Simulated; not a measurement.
# F2AgCr, revPBE0: a self-consistent calculation at fixed positions

Program: an electronic-structure code (development build), plane waves with its own PAW datasets. The cell is a known structure type with other elements put in, then strained and with its atoms displaced. It was generated, and needn't be a real material.

## Input

Lengths are in Å, energies in eV and positions fractional. Keys for the starting density, mixing and convergence are left out.

```yaml
crystal:
  lattice:
    - [1.552361, 2.653175, -0.017244]
    - [-1.564585, 2.660233, 0.031641]
    - [-0.09687, -1.753969, 6.457068]
  atoms:
    - { symbol: F, position: [0.121027, 0.111425, 0.348011], spin: 0.0 }
    - { symbol: F, position: [0.891196, 0.867965, 0.625961], spin: 0.0 }
    - { symbol: Ag, position: [0.012672, 0.006521, 0.005519], spin: 0.0 }
    - { symbol: Cr, position: [0.493411, 0.532128, 0.494638], spin: 3.0 }
kpoints:
  mp_grid: { grid: [4, 4, 2], shift: [0, 0, 0] }
magnetization:
  spin_polarized: true
scf:
  occupations: { method: fermi_dirac }
hamiltonian:
  pseudopotentials: { kind: paw }
  xc: revpbe0
basis:
  ecutwfc: 420
```

## Result

The hybrid ran on the mesh above. Its free energy and density were then corrected to a 7×7×3 mesh, by adding the change that a revPBE run showed between the two meshes.

- Free energy: -12595.4061 eV per cell, -3148.8515 eV per atom (its zero depends on the PAW datasets)
- Valence electrons: 47
- k-points at the start of the run: 20
- Spin: collinear
- Total spin moment of the cell: about 3.9 μB

Electrons near each atom are the smooth valence density's integral over a sphere (radii in Å: F 0.96, Ag 1.40, Cr 1.40). The spheres may overlap, only waves up to 11 Å⁻¹ are summed, and the values aren't ionic charges. The spin moments are the program's own, from other spheres that don't overlap.

| Atom | Electrons | Spin moment, μB |
|---|---|---|
| F 1 | 6.86 | 0.06 |
| F 2 | 6.87 | 0.07 |
| Ag 3 | 18.01 | 0.02 |
| Cr 4 | 13.87 | 3.07 |

Long-wave Fourier components of the smooth valence density, as its integral over the cell times exp(-iG·r), in electrons:

| h k l | d, Å | Re | Im |
|---|---|---|---|
| 0 0 1 | 6.459 | -3.66 | -1.70 |
| 0 0 2 | 3.230 | 21.2 | -0.56 |
| 0 1 0 | 2.678 | 10.4 | 1.78 |
| 1 0 0 | 2.648 | 10.4 | -1.57 |
| 1 1 -1 | 2.630 | 10.1 | 0.29 |
| 1 0 -1 | 2.602 | 20.0 | -0.48 |
| 0 1 -1 | 2.575 | 20.2 | -2.09 |
| 1 1 0 | 2.566 | 20.3 | -2.67 |
| 0 1 1 | 2.384 | 8.87 | -3.51 |
| 1 1 -2 | 2.324 | 8.58 | -1.04 |
| 1 0 1 | 2.323 | 8.72 | -0.95 |
| 1 0 -2 | 2.231 | -4.66 | 1.50 |
| 1 1 1 | 2.197 | -5.17 | -1.31 |
| 0 1 -2 | 2.181 | -4.89 | 2.96 |

This state isn't known to be the ground state. A hybrid can settle in a wrong state on a partly filled d or f shell, so these values are doubtful.
